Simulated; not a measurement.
# Sr2Cu2O4, r2SCAN +U: a self-consistent calculation at fixed positions

Program: an electronic-structure code (development build), plane waves with its own PAW datasets. The cell matches entry 2002258 of the Crystallography Open Database, at 1.010 times its volume per atom.

## Input

Lengths are in Å, energies in eV and positions fractional. Keys for the starting density, mixing and convergence are left out.

```yaml
crystal:
  lattice:
    - [1.78865567, 8.19119006, 0.0]
    - [1.78865567, -8.19119006, 0.0]
    - [0.0, 0.0, -3.93454076]
  atoms:
    - { symbol: Sr, position: [0.3314, 0.6686, 0.75], spin: 0.0 }
    - { symbol: Sr, position: [0.6686, 0.3314, 0.25], spin: 0.0 }
    - { symbol: Cu, position: [0.061, 0.939, 0.75], spin: 1.0 }
    - { symbol: Cu, position: [0.939, 0.061, 0.25], spin: 1.0 }
    - { symbol: O, position: [0.945, 0.055, 0.75], spin: 0.0 }
    - { symbol: O, position: [0.055, 0.945, 0.25], spin: 0.0 }
    - { symbol: O, position: [0.178, 0.822, 0.75], spin: 0.0 }
    - { symbol: O, position: [0.822, 0.178, 0.25], spin: 0.0 }
kpoints:
  mp_grid: { grid: [5, 5, 5], shift: [0.0, 0.0, 0.5] }
magnetization:
  spin_polarized: true
scf:
  occupations: { method: gaussian, width: 0.0372 }
hamiltonian:
  pseudopotentials: { kind: paw }
  xc: r2scan
  hubbard:
    projectors: all-electron-ortho-atomic
    sites: [{ species: Cu, l: d, u_eff: 5.99 }]
basis:
  ecutwfc: 500
```

## Result

- Free energy: -22649.8151 eV per cell, -2831.2269 eV per atom (its zero depends on the PAW datasets)
- Energy extrapolated to zero smearing: -22649.8151 eV per cell
- Valence electrons: 82
- k-points at the start of the run: 27
- Spin: collinear
- Total spin moment of the cell: about 2.0 μB

Electrons near each atom are the smooth valence density's integral over a sphere (radii in Å: Sr 1.40, Cu 1.40, O 0.95). The spheres may overlap, only waves up to 11 Å⁻¹ are summed, and the values aren't ionic charges. The spin moments are the program's own, from other spheres that don't overlap.

| Atom | Electrons | Spin moment, μB |
|---|---|---|
| Sr 1 | 8.11 | 0.00 |
| Sr 2 | 8.11 | 0.00 |
| Cu 3 | 19.14 | 0.69 |
| Cu 4 | 19.14 | 0.69 |
| O 5 | 5.74 | 0.21 |
| O 6 | 5.74 | 0.21 |
| O 7 | 5.68 | 0.07 |
| O 8 | 5.68 | 0.07 |

Long-wave Fourier components of the smooth valence density, as its integral over the cell times exp(-iG·r), in electrons:

| h k l | d, Å | Re | Im |
|---|---|---|---|
| 1 -1 0 | 8.191 | 18.8 | 0.00 |
| 2 -2 0 | 4.096 | -5.10 | 0.00 |
| 1 -1 1 | 3.547 | 13.4 | 0.00 |
| 1 -1 -1 | 3.547 | -13.4 | 0.00 |
| 0 1 0 | 3.495 | 36.7 | 0.00 |
| 1 0 0 | 3.495 | 36.7 | 0.00 |
| 1 -2 0 | 2.992 | 16.7 | 0.00 |
| 2 -1 0 | 2.992 | 16.7 | 0.00 |
| 2 -2 1 | 2.837 | 18.6 | 0.00 |
| 2 -2 -1 | 2.837 | -18.6 | 0.00 |
| 3 -3 0 | 2.730 | -6.36 | 0.00 |
| 0 1 1 | 2.613 | -21.6 | 0.00 |
| 0 1 -1 | 2.613 | 21.6 | 0.00 |
| 1 0 1 | 2.613 | 21.6 | 0.00 |

This state isn't known to be the ground state.
